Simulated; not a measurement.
# CsBH4, BLYP: a self-consistent calculation at fixed positions

Program: an electronic-structure code (development build), plane waves with its own PAW datasets. The cell is a known structure type with other elements put in, then strained and with its atoms displaced. It was generated, and needn't be a real material.

## Input

Lengths are in Å, energies in eV and positions fractional. Keys for the starting density, mixing and convergence are left out.

```yaml
crystal:
  lattice:
    - [2.514081, 2.490063, -0.044277]
    - [2.608998, -2.589298, 0.101283]
    - [-0.041521, 0.110845, -3.817459]
  atoms:
    - { symbol: Cs, position: [0.996721, 0.020513, 0.016435] }
    - { symbol: B, position: [0.509974, 0.472115, 0.488076] }
    - { symbol: H, position: [0.499807, 0.238126, 0.660835] }
    - { symbol: H, position: [0.505535, 0.707953, 0.677805] }
    - { symbol: H, position: [0.240574, 0.47204, 0.339113] }
    - { symbol: H, position: [0.716401, 0.468097, 0.355886] }
kpoints:
  mp_grid: { grid: [5, 5, 5], shift: [0.0, 0.0, 0.0] }
magnetization:
  spin_polarized: false
scf:
  occupations: { method: cold, width: 0.0146 }
  lower_state_search: "off"
hamiltonian:
  pseudopotentials: { kind: paw }
  xc: blyp
basis:
  ecutwfc: 420
```

## Result

- Free energy: -5906.5198 eV per cell, -984.4200 eV per atom (its zero depends on the PAW datasets)
- Energy extrapolated to zero smearing: -5906.5198 eV per cell
- Valence electrons: 16
- k-points at the start of the run: 63
- Spin: not polarised

Electrons near each atom are the smooth valence density's integral over a sphere (radii in Å: Cs 1.40, B 1.15, H 0.66). The spheres may overlap, only waves up to 11 Å⁻¹ are summed, and the values aren't ionic charges.

| Atom | Electrons |
|---|---|
| Cs 1 | 6.87 |
| B 2 | 4.52 |
| H 3 | 0.91 |
| H 4 | 0.92 |
| H 5 | 0.91 |
| H 6 | 1.15 |

Long-wave Fourier components of the smooth valence density, as its integral over the cell times exp(-iG·r), in electrons:

| h k l | d, Å | Re | Im |
|---|---|---|---|
| 0 0 1 | 3.812 | 0.61 | -0.52 |
| 0 1 0 | 3.671 | 0.48 | -1.19 |
| 1 0 0 | 3.538 | 0.36 | 0.23 |
| 0 1 -1 | 2.721 | 4.84 | -0.71 |
| 1 0 1 | 2.627 | 4.14 | -1.34 |
| 0 1 1 | 2.574 | 3.77 | 1.03 |
| 1 0 -1 | 2.560 | 3.99 | 1.07 |
| 1 1 0 | 2.560 | 3.49 | -0.04 |
| 1 -1 0 | 2.535 | 3.37 | -0.06 |
| 1 -1 1 | 2.169 | 0.17 | 0.38 |
| 1 1 -1 | 2.145 | 0.07 | -0.04 |
| 1 1 1 | 2.105 | 0.10 | -0.35 |
| 1 -1 -1 | 2.058 | 0.05 | 0.52 |
| 0 0 2 | 1.906 | 0.13 | 0.13 |

This state isn't known to be the ground state.
